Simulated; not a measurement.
# Si2S2Hf2, PBE: a self-consistent calculation at fixed positions

Program: an electronic-structure code (development build), plane waves with its own PAW datasets. The cell is strained, with displaced atoms. It was generated, and needn't be a real material.

## Input

Lengths are in Å, energies in eV and positions fractional. Keys for the starting density, mixing and convergence are left out.

```yaml
crystal:
  lattice:
    - [3.66278, -0.035599, 0.009551]
    - [-0.035599, 3.627156, -0.007593]
    - [0.021707, -0.017257, 8.208547]
  atoms:
    - { symbol: Si, position: [0.96271, 0.9978, 0.026725] }
    - { symbol: Si, position: [0.524951, 0.627971, 0.016159] }
    - { symbol: S, position: [0.898468, 0.469434, 0.595446] }
    - { symbol: S, position: [0.512852, 0.989573, 0.423295] }
    - { symbol: Hf, position: [0.08807, 0.439167, 0.2563] }
    - { symbol: Hf, position: [0.448937, 0.920624, 0.726475] }
kpoints:
  mp_grid: { grid: [5, 5, 3], shift: [0.5, 0.5, 0.0] }
magnetization:
  spin_polarized: false
scf:
  occupations: { method: gaussian, width: 0.0447 }
  lower_state_search: "off"
hamiltonian:
  pseudopotentials: { kind: paw }
  xc: pbe
basis:
  ecutwfc: 420
```

## Result

- Free energy: -34521.6437 eV per cell, -5753.6073 eV per atom (its zero depends on the PAW datasets)
- Energy extrapolated to zero smearing: -34521.6433 eV per cell
- Valence electrons: 72
- k-points at the start of the run: 38
- Spin: not polarised

Electrons near each atom are the smooth valence density's integral over a sphere (radii in Å: Si 1.40, S 1.32, Hf 1.40). The spheres may overlap, only waves up to 11 Å⁻¹ are summed, and the values aren't ionic charges.

| Atom | Electrons |
|---|---|
| Si 1 | 3.80 |
| Si 2 | 3.78 |
| S 3 | 5.40 |
| S 4 | 5.43 |
| Hf 5 | 23.97 |
| Hf 6 | 23.90 |

Long-wave Fourier components of the smooth valence density, as the integral over the cell of the density times exp(-iG·r), in electrons:

| h k l | d, Å | Re | Im |
|---|---|---|---|
| 0 0 1 | 8.208 | -6.98 | -0.64 |
| 0 0 2 | 4.104 | -32.4 | -5.90 |
| 1 0 0 | 3.662 | -2.60 | -13.4 |
| 0 1 0 | 3.627 | -0.44 | 2.91 |
| 1 0 1 | 3.351 | -2.20 | -30.4 |
| 1 0 -1 | 3.338 | 7.52 | 30.4 |
| 0 1 -1 | 3.322 | 13.6 | -29.5 |
| 0 1 1 | 3.312 | -16.7 | 30.1 |
| 1 0 2 | 2.740 | 0.72 | 16.2 |
| 0 0 3 | 2.736 | 10.4 | 0.70 |
| 1 0 -2 | 2.725 | -0.07 | 12.3 |
| 0 1 -2 | 2.723 | -0.18 | 0.83 |
| 0 1 2 | 2.712 | 4.42 | -2.53 |
| 1 -1 0 | 2.602 | -27.2 | 15.5 |

This state isn't known to be the ground state.
